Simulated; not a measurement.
# Zn6Ho2N8, PBE: a self-consistent calculation at fixed positions

Program: an electronic-structure code (development build), plane waves with its own PAW datasets. The cell is a known structure type with other elements put in, then strained and with its atoms displaced. It was generated, and needn't be a real material.

## Input

Lengths are in Å, energies in eV and positions fractional. Keys for the starting density, mixing and convergence are left out.

```yaml
crystal:
  lattice:
    - [6.832549, 0.04835, -0.039982]
    - [0.041883, 5.907701, 0.077733]
    - [-0.032427, 0.07278, 5.596655]
  atoms:
    - { symbol: Zn, position: [0.250726, 0.842603, 0.671606] }
    - { symbol: Zn, position: [0.244524, 0.151002, 0.152948] }
    - { symbol: Zn, position: [0.758411, 0.850444, 0.647359] }
    - { symbol: Zn, position: [0.755042, 0.159622, 0.159789] }
    - { symbol: Zn, position: [0.003889, 0.30975, 0.678568] }
    - { symbol: Zn, position: [0.497163, 0.669054, 0.176528] }
    - { symbol: Ho, position: [0.999205, 0.679498, 0.148905] }
    - { symbol: Ho, position: [0.497406, 0.326562, 0.666245] }
    - { symbol: "N", position: [0.7514, 0.843308, 0.017571] }
    - { symbol: "N", position: [0.744655, 0.150991, 0.533193] }
    - { symbol: "N", position: [0.251797, 0.82855, 0.024564] }
    - { symbol: "N", position: [0.252853, 0.152294, 0.529298] }
    - { symbol: "N", position: [0.003473, 0.313548, 0.090524] }
    - { symbol: "N", position: [0.499665, 0.710349, 0.605138] }
    - { symbol: "N", position: [0.999189, 0.681699, 0.58548] }
    - { symbol: "N", position: [0.505977, 0.33418, 0.083322] }
kpoints:
  mp_grid: { grid: [3, 3, 3], shift: [0.5, 0.5, 0.0] }
magnetization:
  spin_polarized: false
scf:
  occupations: { method: fermi_dirac }
  lower_state_search: "off"
hamiltonian:
  pseudopotentials: { kind: paw }
  xc: pbe
basis:
  ecutwfc: 420
```

## Result

- Free energy: -45615.5052 eV per cell, -2850.9691 eV per atom (its zero depends on the PAW datasets)
- Energy extrapolated to zero smearing: -45614.8067 eV per cell
- Valence electrons: 154
- k-points at the start of the run: 14
- Spin: not polarised

Electrons near each atom are the smooth valence density's integral over a sphere (radii in Å: Zn 1.40, Ho 1.40, N 1.02). The spheres may overlap, only waves up to 11 Å⁻¹ are summed, and the values aren't ionic charges.

| Atom | Electrons |
|---|---|
| Zn 1 | 12.01 |
| Zn 2 | 11.70 |
| Zn 3 | 12.07 |
| Zn 4 | 11.74 |
| Zn 5 | 11.22 |
| Zn 6 | 11.29 |
| Ho 7 | 19.36 |
| Ho 8 | 19.23 |
| N 9 | 4.76 |
| N 10 | 4.81 |
| N 11 | 4.82 |
| N 12 | 4.77 |
| N 13 | 4.77 |
| N 14 | 4.71 |
| N 15 | 4.67 |
| N 16 | 4.68 |

Long-wave Fourier components of the smooth valence density, as its integral over the cell times exp(-iG·r), in electrons:

| h k l | d, Å | Re | Im |
|---|---|---|---|
| 1 0 0 | 6.832 | 1.01 | -0.61 |
| 0 1 0 | 5.906 | 1.68 | 0.36 |
| 0 0 1 | 5.595 | 2.52 | 2.26 |
| 1 1 0 | 4.500 | 2.49 | 12.0 |
| 1 -1 0 | 4.436 | 1.59 | -10.9 |
| 1 0 -1 | 4.354 | 8.18 | 9.39 |
| 1 0 1 | 4.303 | 10.4 | -11.9 |
| 0 1 1 | 4.116 | 4.81 | 8.25 |
| 0 1 -1 | 4.009 | -9.18 | 5.87 |
| 1 1 1 | 3.527 | -2.38 | 3.15 |
| 1 -1 -1 | 3.524 | -4.04 | -5.58 |
| 1 1 -1 | 3.486 | -0.58 | -3.96 |
| 1 -1 1 | 3.430 | -3.55 | 2.08 |
| 2 0 0 | 3.416 | 11.6 | 1.12 |

This state isn't known to be the ground state.
